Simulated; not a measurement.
# V2F4, PBE +U: a self-consistent calculation at fixed positions

Program: an electronic-structure code (development build), plane waves with its own PAW datasets. The cell is a known structure type with other elements put in, at an estimated volume. It was generated, and needn't be a real material.

## Input

Lengths are in Å, energies in eV and positions fractional. Keys for the starting density, mixing and convergence are left out.

```yaml
crystal:
  lattice:
    - [4.89472807, 0.0, 0.0]
    - [0.0, 4.89472807, 0.0]
    - [0.0, 0.0, 3.2175577]
  atoms:
    - { symbol: V, position: [0.0, 0.0, 0.0], spin: 3.0 }
    - { symbol: V, position: [0.5, 0.5, 0.5], spin: -3.0 }
    - { symbol: F, position: [0.304, 0.304, 0.0] }
    - { symbol: F, position: [0.696, 0.696, 0.0] }
    - { symbol: F, position: [0.804, 0.196, 0.5] }
    - { symbol: F, position: [0.196, 0.804, 0.5] }
kpoints:
  mp_grid: { grid: [4, 4, 6], shift: [0.5, 0.5, 0.5] }
magnetization:
  spin_polarized: true
scf:
  occupations: { method: gaussian, width: 0.0125 }
hamiltonian:
  pseudopotentials: { kind: paw }
  xc: pbe
  hubbard:
    projectors: all-electron-ortho-atomic
    sites: [{ species: V, l: d, u_eff: 4.93 }]
basis:
  ecutwfc: 420
```

## Result

- Free energy: -9059.5448 eV per cell, -1509.9241 eV per atom (its zero depends on the PAW datasets)
- Energy extrapolated to zero smearing: -9059.5448 eV per cell
- Valence electrons: 54
- k-points at the start of the run: 18
- Spin: collinear
- Total spin moment of the cell: about 0.0 μB

Electrons near each atom are the smooth valence density's integral over a sphere (radii in Å: V 1.40, F 0.96). The spheres may overlap, only waves up to 11 Å⁻¹ are summed, and the values aren't ionic charges. The spin moments are the program's own, from other spheres that don't overlap.

| Atom | Electrons | Spin moment, μB |
|---|---|---|
| V 1 | 12.12 | 2.29 |
| V 2 | 12.12 | -2.29 |
| F 3 | 6.76 | -0.01 |
| F 4 | 6.76 | -0.01 |
| F 5 | 6.76 | 0.01 |
| F 6 | 6.76 | 0.01 |

Long-wave Fourier components of the smooth valence density, as its integral over the cell times exp(-iG·r), in electrons:

| h k l | d, Å | Re | Im |
|---|---|---|---|
| 1 1 0 | 3.461 | 20.7 | 0.00 |
| 1 -1 0 | 3.461 | 20.7 | 0.00 |
| 0 1 1 | 2.689 | 8.61 | 0.00 |
| 0 1 -1 | 2.689 | 8.61 | 0.00 |
| 1 0 1 | 2.689 | 8.61 | 0.00 |
| 1 0 -1 | 2.689 | 8.61 | 0.00 |
| 0 2 0 | 2.447 | -0.62 | 0.00 |
| 2 0 0 | 2.447 | -0.62 | 0.00 |
| 1 1 1 | 2.357 | -16.6 | 0.00 |
| 1 1 -1 | 2.357 | -16.6 | 0.00 |
| 1 -1 1 | 2.357 | 16.6 | 0.00 |
| 1 -1 -1 | 2.357 | 16.6 | 0.00 |
| 1 2 0 | 2.189 | 10.4 | 0.00 |
| 1 -2 0 | 2.189 | -10.4 | 0.00 |

This state isn't known to be the ground state.
